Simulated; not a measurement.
# Li16F15O, r2SCAN: a self-consistent calculation at fixed positions

Program: an electronic-structure code (development build), plane waves with its own PAW datasets. The cell is a crystal's, with a point defect. It was generated, and needn't be a real material.

## Input

Lengths are in Å, energies in eV and positions fractional. Keys for the starting density, mixing and convergence are left out.

```yaml
crystal:
  lattice:
    - [-4.02176447, 4.02176447, 4.02176447]
    - [4.02176447, -4.02176447, 4.02176447]
    - [4.02176447, 4.02176447, -4.02176447]
  atoms:
    - { symbol: Li, position: [0.98981248, 0.98981248, 0.0] }
    - { symbol: Li, position: [0.98981248, 0.25, 0.73981248] }
    - { symbol: Li, position: [0.0, 0.5, 0.5] }
    - { symbol: Li, position: [0.0, 0.75, 0.25] }
    - { symbol: Li, position: [0.25, 0.98981248, 0.73981248] }
    - { symbol: Li, position: [0.25, 0.25, 0.5] }
    - { symbol: Li, position: [0.25, 0.51018752, 0.26018752] }
    - { symbol: Li, position: [0.25, 0.75, 0.0] }
    - { symbol: Li, position: [0.5, 0.0, 0.5] }
    - { symbol: Li, position: [0.51018752, 0.25, 0.26018752] }
    - { symbol: Li, position: [0.51018752, 0.51018752, 0.0] }
    - { symbol: Li, position: [0.5, 0.75, 0.75] }
    - { symbol: Li, position: [0.75, 0.0, 0.25] }
    - { symbol: Li, position: [0.75, 0.25, 0.0] }
    - { symbol: Li, position: [0.75, 0.5, 0.75] }
    - { symbol: Li, position: [0.75, 0.75, 0.5] }
    - { symbol: F, position: [0.5, 0.5, 0.5] }
    - { symbol: F, position: [0.5, 0.75, 0.25] }
    - { symbol: F, position: [0.5, 0.0, 0.0] }
    - { symbol: F, position: [0.5, 0.25, 0.75] }
    - { symbol: F, position: [0.75, 0.5, 0.25] }
    - { symbol: F, position: [0.75, 0.75, 0.0] }
    - { symbol: F, position: [0.75, 0.0, 0.75] }
    - { symbol: F, position: [0.75, 0.25, 0.5] }
    - { symbol: F, position: [0.0, 0.5, 0.0] }
    - { symbol: F, position: [0.0, 0.75, 0.75] }
    - { symbol: F, position: [0.0, 0.0, 0.5] }
    - { symbol: F, position: [0.0, 0.25, 0.25] }
    - { symbol: F, position: [0.25, 0.5, 0.75] }
    - { symbol: F, position: [0.25, 0.75, 0.5] }
    - { symbol: F, position: [0.25, 0.0, 0.25] }
    - { symbol: O, position: [0.25, 0.25, 0.0], spin: 1.0 }
kpoints:
  mp_grid: { grid: [3, 3, 3], shift: [0.0, 0.0, 0.0] }
magnetization:
  spin_polarized: true
scf:
  occupations: { method: fermi_dirac }
hamiltonian:
  pseudopotentials: { kind: paw }
  xc: r2scan
basis:
  ecutwfc: 500
```

## Result

- Free energy: -16047.8508 eV per cell, -501.4953 eV per atom (its zero depends on the PAW datasets)
- Energy extrapolated to zero smearing: -16047.8507 eV per cell
- Valence electrons: 159
- k-points at the start of the run: 14 (the crystal's symmetry wasn't imposed)
- Spin: collinear
- Total spin moment of the cell: about 1.0 μB

Electrons near each atom are the smooth valence density's integral over a sphere (radii in Å: Li 1.40, F 0.96, O 0.95). The spheres may overlap, only waves up to 11 Å⁻¹ are summed, and the values aren't ionic charges. The spin moments are the program's own, from other spheres that don't overlap.

| Atom | Electrons | Spin moment, μB |
|---|---|---|
| Li 1 | 3.64 | 0.01 |
| Li 2 | 3.70 | 0.00 |
| Li 3 | 3.63 | 0.00 |
| Li 4 | 3.63 | 0.00 |
| Li 5 | 3.70 | 0.00 |
| Li 6 | 3.62 | 0.00 |
| Li 7 | 3.70 | 0.00 |
| Li 8 | 3.62 | 0.00 |
| Li 9 | 3.63 | 0.00 |
| Li 10 | 3.70 | 0.00 |
| Li 11 | 3.64 | 0.01 |
| Li 12 | 3.63 | 0.00 |
| Li 13 | 3.63 | 0.00 |
| Li 14 | 3.62 | 0.00 |
| Li 15 | 3.63 | 0.00 |
| Li 16 | 3.62 | 0.00 |
| F 17 | 6.79 | 0.00 |
| F 18 | 6.78 | 0.01 |
| F 19 | 6.79 | 0.00 |
| F 20 | 6.78 | 0.01 |
| F 21 | 6.78 | 0.01 |
| F 22 | 6.79 | 0.00 |
| F 23 | 6.78 | 0.01 |
| F 24 | 6.79 | 0.00 |
| F 25 | 6.79 | 0.00 |
| F 26 | 6.78 | 0.01 |
| F 27 | 6.79 | 0.00 |
| F 28 | 6.78 | 0.01 |
| F 29 | 6.78 | 0.01 |
| F 30 | 6.79 | 0.00 |
| F 31 | 6.78 | 0.01 |
| O 32 | 5.47 | 0.80 |

Long-wave Fourier components of the smooth valence density, as its integral over the cell times exp(-iG·r), in electrons:

| h k l | d, Å | Re | Im |
|---|---|---|---|
| 0 0 1 | 5.688 | -1.64 | 0.00 |
| 0 1 0 | 5.688 | 0.00 | 1.60 |
| 0 1 -1 | 5.688 | 0.00 | 1.60 |
| 1 0 0 | 5.688 | 0.00 | 1.60 |
| 1 0 -1 | 5.688 | 0.00 | 1.60 |
| 1 -1 0 | 5.688 | -1.64 | 0.00 |
| 1 1 -1 | 4.022 | 0.88 | 0.00 |
| 1 -1 1 | 4.022 | -1.12 | 0.00 |
| 1 -1 -1 | 4.022 | -1.12 | 0.00 |
| 0 2 -1 | 3.284 | 1.45 | 0.00 |
| 1 1 0 | 3.284 | 1.45 | 0.00 |
| 1 1 -2 | 3.284 | 1.45 | 0.00 |
| 2 0 -1 | 3.284 | 1.45 | 0.00 |
| 0 1 1 | 3.284 | 0.00 | 1.58 |

This state isn't known to be the ground state.
